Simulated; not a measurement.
# Y2KS4, r2SCAN: a self-consistent calculation at fixed positions

Program: an electronic-structure code (development build), plane waves with its own PAW datasets. The cell is a crystal's, with a point defect. It was generated, and needn't be a real material.

## Input

Lengths are in Å, energies in eV and positions fractional. Keys for the starting density, mixing and convergence are left out.

```yaml
crystal:
  lattice:
    - [5.751375, 3.567284, 0.021244]
    - [-1.940359, 3.607525, -0.075964]
    - [2.005286, 1.080893, 7.356156]
  atoms:
    - { symbol: "Y", position: [0.004029, 0.519364, 0.519643] }
    - { symbol: "Y", position: [0.507836, 0.017577, 0.4906] }
    - { symbol: K, position: [0.00231, 0.980352, 0.990455] }
    - { symbol: S, position: [0.260528, 0.520939, 0.706088] }
    - { symbol: S, position: [0.757197, 0.977967, 0.706428] }
    - { symbol: S, position: [0.23043, 0.013927, 0.299767] }
    - { symbol: S, position: [0.752883, 0.512078, 0.285332] }
kpoints:
  mp_grid: { grid: [3, 5, 3], shift: [0.5, 0.5, 0.5] }
magnetization:
  spin_polarized: false
scf:
  occupations: { method: fermi_dirac }
  lower_state_search: "off"
hamiltonian:
  pseudopotentials: { kind: paw }
  xc: r2scan
basis:
  ecutwfc: 500
```

## Result

- Free energy: -12898.2604 eV per cell, -1842.6086 eV per atom (its zero depends on the PAW datasets)
- Energy extrapolated to zero smearing: -12898.1770 eV per cell
- Valence electrons: 55
- k-points at the start of the run: 23
- Spin: not polarised

Electrons near each atom are the smooth valence density's integral over a sphere (radii in Å: Y 1.40, K 1.40, S 1.32). The spheres may overlap, only waves up to 11 Å⁻¹ are summed, and the values aren't ionic charges.

| Atom | Electrons |
|---|---|
| Y 1 | 8.87 |
| Y 2 | 8.77 |
| K 3 | 7.86 |
| S 4 | 5.39 |
| S 5 | 5.35 |
| S 6 | 5.29 |
| S 7 | 5.32 |

Long-wave Fourier components of the smooth valence density, as its integral over the cell times exp(-iG·r), in electrons:

| h k l | d, Å | Re | Im |
|---|---|---|---|
| 0 0 1 | 7.345 | -16.3 | 1.05 |
| 1 0 0 | 6.444 | 8.22 | 0.14 |
| 1 0 1 | 5.779 | 7.33 | 1.35 |
| 1 0 -1 | 4.253 | 6.00 | -0.95 |
| 0 1 0 | 4.086 | 6.18 | 1.92 |
| 1 0 2 | 3.704 | 5.82 | -1.61 |
| 0 0 2 | 3.672 | 6.28 | -0.24 |
| 0 1 -1 | 3.629 | 6.61 | 1.11 |
| 1 1 0 | 3.566 | -6.28 | 2.52 |
| 0 1 1 | 3.515 | 4.23 | -0.28 |
| 1 1 1 | 3.390 | 4.70 | -0.78 |
| 1 -1 0 | 3.347 | -4.75 | -1.64 |
| 2 0 1 | 3.342 | -3.80 | 1.37 |
| 1 -1 1 | 3.285 | 4.77 | -0.39 |

This state isn't known to be the ground state.
